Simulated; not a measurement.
# Si4Sr2, PBE: a self-consistent calculation at fixed positions

Program: an electronic-structure code (development build), plane waves with its own PAW datasets. The cell is a slab in vacuum. It was generated, and needn't be a real material.

## Input

Lengths are in Å, energies in eV and positions fractional. Keys for the starting density, mixing and convergence are left out.

```yaml
crystal:
  lattice:
    - [4.501756, 0.0, 0.0]
    - [2.224368, -7.388893, 0.0]
    - [0.0, 0.0, 20.55021059]
  atoms:
    - { symbol: Si, position: [0.359418, 0.305163, 0.53446075] }
    - { symbol: Si, position: [0.081572, 0.848217, 0.58637894] }
    - { symbol: Si, position: [0.323668, 0.340084, 0.41362107] }
    - { symbol: Si, position: [0.518522, 0.981058, 0.56772416] }
    - { symbol: Sr, position: [0.963374, 0.056911, 0.44583668] }
    - { symbol: Sr, position: [0.700649, 0.599053, 0.49538918] }
kpoints:
  mp_grid: { grid: [4, 3, 1], shift: [0.5, 0.5, 0.0] }
magnetization:
  spin_polarized: false
scf:
  occupations: { method: methfessel_paxton, width: 0.0356 }
  lower_state_search: "off"
hamiltonian:
  pseudopotentials: { kind: paw }
  xc: pbe
efield:
  axis: 3
  dipole_correction: true
  amplitude: 0.247
basis:
  ecutwfc: 420
```

## Result

- Free energy: -9629.0860 eV per cell, -1604.8477 eV per atom (its zero depends on the PAW datasets)
- Energy extrapolated to zero smearing: -9629.0852 eV per cell
- Valence electrons: 36
- k-points at the start of the run: 6
- Spin: not polarised

Electrons near each atom are the smooth valence density's integral over a sphere (radii in Å: Si 1.40, Sr 1.40). The spheres may overlap, only waves up to 11 Å⁻¹ are summed, and the values aren't ionic charges.

| Atom | Electrons |
|---|---|
| Si 1 | 3.08 |
| Si 2 | 3.00 |
| Si 3 | 3.01 |
| Si 4 | 3.18 |
| Sr 5 | 8.03 |
| Sr 6 | 8.00 |

Long-wave Fourier components of the smooth valence density, as its integral over the cell times exp(-iG·r), in electrons:

| h k l | d, Å | Re | Im |
|---|---|---|---|
| 0 0 1 | 20.550 | -33.0 | -1.12 |
| 0 0 2 | 10.275 | 25.2 | 2.10 |
| 0 1 0 | 7.389 | 3.10 | -1.10 |
| 0 1 1 | 6.953 | -5.55 | 1.40 |
| 0 1 -1 | 6.953 | 0.80 | 0.18 |
| 0 0 3 | 6.850 | -15.6 | -2.88 |
| 0 1 2 | 5.999 | 5.47 | -0.52 |
| 0 1 -2 | 5.999 | -4.58 | 0.56 |
| 0 0 4 | 5.138 | 7.36 | 3.43 |
| 0 1 3 | 5.023 | -2.95 | -1.46 |
| 0 1 -3 | 5.023 | 7.08 | -0.68 |
| 1 0 0 | 4.311 | 1.62 | 2.95 |
| 1 1 0 | 4.302 | 1.91 | -2.09 |
| 1 0 1 | 4.219 | -0.96 | -4.99 |

This state isn't known to be the ground state.
